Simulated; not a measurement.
# K4Os2O4Cl8, PBE: a self-consistent calculation at fixed positions

Program: an electronic-structure code (development build), plane waves with its own PAW datasets. The cell is a slab in vacuum. It was generated, and needn't be a real material.

## Input

Lengths are in Å, energies in eV and positions fractional. Keys for the starting density, mixing and convergence are left out.

```yaml
crystal:
  lattice:
    - [6.714276, 0.0, 0.0]
    - [2.883494, -6.213103, 0.0]
    - [0.0, 0.0, 25.55972377]
  atoms:
    - { symbol: K, position: [0.069476, 0.079519, 0.46533207] }
    - { symbol: K, position: [0.441901, 0.480196, 0.68618373] }
    - { symbol: K, position: [0.377189, 0.390606, 0.35594448] }
    - { symbol: K, position: [0.761852, 0.778098, 0.574917] }
    - { symbol: Os, position: [0.042052, 0.03408, 0.30069958] }
    - { symbol: Os, position: [0.411953, 0.434983, 0.52065517] }
    - { symbol: O, position: [0.910399, 0.912795, 0.34412805] }
    - { symbol: O, position: [0.291143, 0.309672, 0.56474802] }
    - { symbol: O, position: [0.538793, 0.553687, 0.47670264] }
    - { symbol: O, position: [0.918047, 0.94216, 0.69930042] }
    - { symbol: Cl, position: [0.886956, 0.374389, 0.35368893] }
    - { symbol: Cl, position: [0.267585, 0.761683, 0.57493893] }
    - { symbol: Cl, position: [0.369004, 0.895589, 0.35274095] }
    - { symbol: Cl, position: [0.745611, 0.289629, 0.57412032] }
    - { symbol: Cl, position: [0.561419, 0.101052, 0.46834044] }
    - { symbol: Cl, position: [0.937852, 0.492274, 0.68915995] }
    - { symbol: Cl, position: [0.081277, 0.578159, 0.46796768] }
    - { symbol: Cl, position: [0.458197, 0.968501, 0.68890048] }
kpoints:
  mp_grid: { grid: [3, 3, 1], shift: [0.0, 0.5, 0.0] }
magnetization:
  spin_polarized: false
scf:
  occupations: { method: fermi_dirac }
hamiltonian:
  pseudopotentials: { kind: paw }
  xc: pbe
basis:
  ecutwfc: 420
efield:
  axis: 3
  dipole_correction: true
```

## Result

- Free energy: -39827.1755 eV per cell, -2212.6209 eV per atom (its zero depends on the PAW datasets)
- Energy extrapolated to zero smearing: -39826.8495 eV per cell
- Valence electrons: 148
- k-points at the start of the run: 5
- Spin: not polarised

Electrons near each atom are the smooth valence density's integral over a sphere (radii in Å: K 1.40, Os 1.40, O 0.95, Cl 1.28). The spheres may overlap, only waves up to 11 Å⁻¹ are summed, and the values aren't ionic charges.

| Atom | Electrons |
|---|---|
| K 1 | 7.78 |
| K 2 | 7.77 |
| K 3 | 7.78 |
| K 4 | 7.78 |
| Os 5 | 14.75 |
| Os 6 | 15.38 |
| O 7 | 5.51 |
| O 8 | 5.56 |
| O 9 | 5.59 |
| O 10 | 5.10 |
| Cl 11 | 6.13 |
| Cl 12 | 6.19 |
| Cl 13 | 6.17 |
| Cl 14 | 6.19 |
| Cl 15 | 6.21 |
| Cl 16 | 5.98 |
| Cl 17 | 6.23 |
| Cl 18 | 5.97 |

Long-wave Fourier components of the smooth valence density, as its integral over the cell times exp(-iG·r), in electrons:

| h k l | d, Å | Re | Im |
|---|---|---|---|
| 0 0 1 | 25.560 | -102 | -2.06 |
| 0 0 2 | 12.780 | 17.1 | 1.45 |
| 0 0 3 | 8.520 | 19.9 | 4.56 |
| 0 0 4 | 6.390 | 8.35 | -15.4 |
| 0 1 0 | 6.213 | -2.65 | -8.73 |
| 1 0 0 | 6.090 | -1.33 | -12.7 |
| 0 1 1 | 6.037 | 3.42 | -9.40 |
| 0 1 -1 | 6.037 | 18.4 | 24.9 |
| 1 0 1 | 5.925 | 2.55 | -6.72 |
| 1 0 -1 | 5.925 | 16.4 | 27.6 |
| 1 1 0 | 5.715 | 23.7 | 11.5 |
| 0 1 2 | 5.588 | -15.6 | 8.86 |
| 0 1 -2 | 5.588 | -29.8 | -20.3 |
| 1 1 1 | 5.577 | -24.4 | -26.1 |

This state isn't known to be the ground state.
